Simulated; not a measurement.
# Ba2Hg, a composed functional: a self-consistent calculation at fixed positions

Program: an electronic-structure code (development build), plane waves with its own PAW datasets. The cell is strained, with displaced atoms. It was generated, and needn't be a real material.

## Input

Lengths are in Å, energies in eV and positions fractional. Keys for the starting density, mixing and convergence are left out.

```yaml
crystal:
  lattice:
    - [-0.028197, 4.139912, -0.007831]
    - [4.097153, -0.028197, -0.017767]
    - [2.066608, 2.070018, -7.475667]
  atoms:
    - { symbol: Ba, position: [0.331786, 0.406793, 0.274701] }
    - { symbol: Ba, position: [0.628326, 0.545751, 0.763015] }
    - { symbol: Hg, position: [0.006433, 0.977179, 0.050484] }
kpoints:
  mp_grid: { grid: [3, 3, 2], shift: [0, 0, 0] }
magnetization:
  spin_polarized: false
scf:
  occupations: { method: fermi_dirac }
hamiltonian:
  pseudopotentials: { kind: paw }
  xc:
    exchange: pbe
    correlation: pbe
    exx: { coeff: 0.263, omega: 0.232 }
basis:
  ecutwfc: 420
```

## Result

The hybrid ran on the mesh above. Its free energy and density were then corrected to a 5×5×3 mesh, by adding the change that a PBE run showed between the two meshes.

- Free energy: -25726.8960 eV per cell, -8575.6320 eV per atom (its zero depends on the PAW datasets)
- Valence electrons: 40
- k-points at the start of the run: 10
- Spin: not polarised

Electrons near each atom are the smooth valence density's integral over a sphere (radii in Å: Ba 1.40, Hg 1.40). The spheres may overlap, only waves up to 11 Å⁻¹ are summed, and the values aren't ionic charges.

| Atom | Electrons |
|---|---|
| Ba 1 | 7.39 |
| Ba 2 | 7.35 |
| Hg 3 | 18.65 |

Long-wave Fourier components of the smooth valence density, as its integral over the cell times exp(-iG·r), in electrons:

| h k l | d, Å | Re | Im |
|---|---|---|---|
| 0 0 1 | 7.463 | 17.0 | -5.73 |
| 1 0 1 | 3.993 | 6.29 | -5.36 |
| 1 0 0 | 3.985 | 9.11 | -1.41 |
| 0 1 1 | 3.959 | 10.9 | -2.72 |
| 0 1 0 | 3.942 | 5.99 | 0.81 |
| 0 0 2 | 3.731 | 2.63 | -6.45 |
| 1 0 2 | 3.188 | 15.1 | -8.76 |
| 0 1 2 | 3.176 | 18.5 | -6.78 |
| 1 0 -1 | 3.176 | 18.5 | 5.02 |
| 0 1 -1 | 3.149 | 14.8 | 6.66 |
| 1 -1 0 | 2.932 | 17.8 | -2.40 |
| 1 1 1 | 2.892 | 17.9 | -1.61 |
| 1 -1 -1 | 2.732 | 8.30 | 1.22 |
| 1 -1 1 | 2.726 | 12.4 | -5.84 |

This state isn't known to be the ground state.
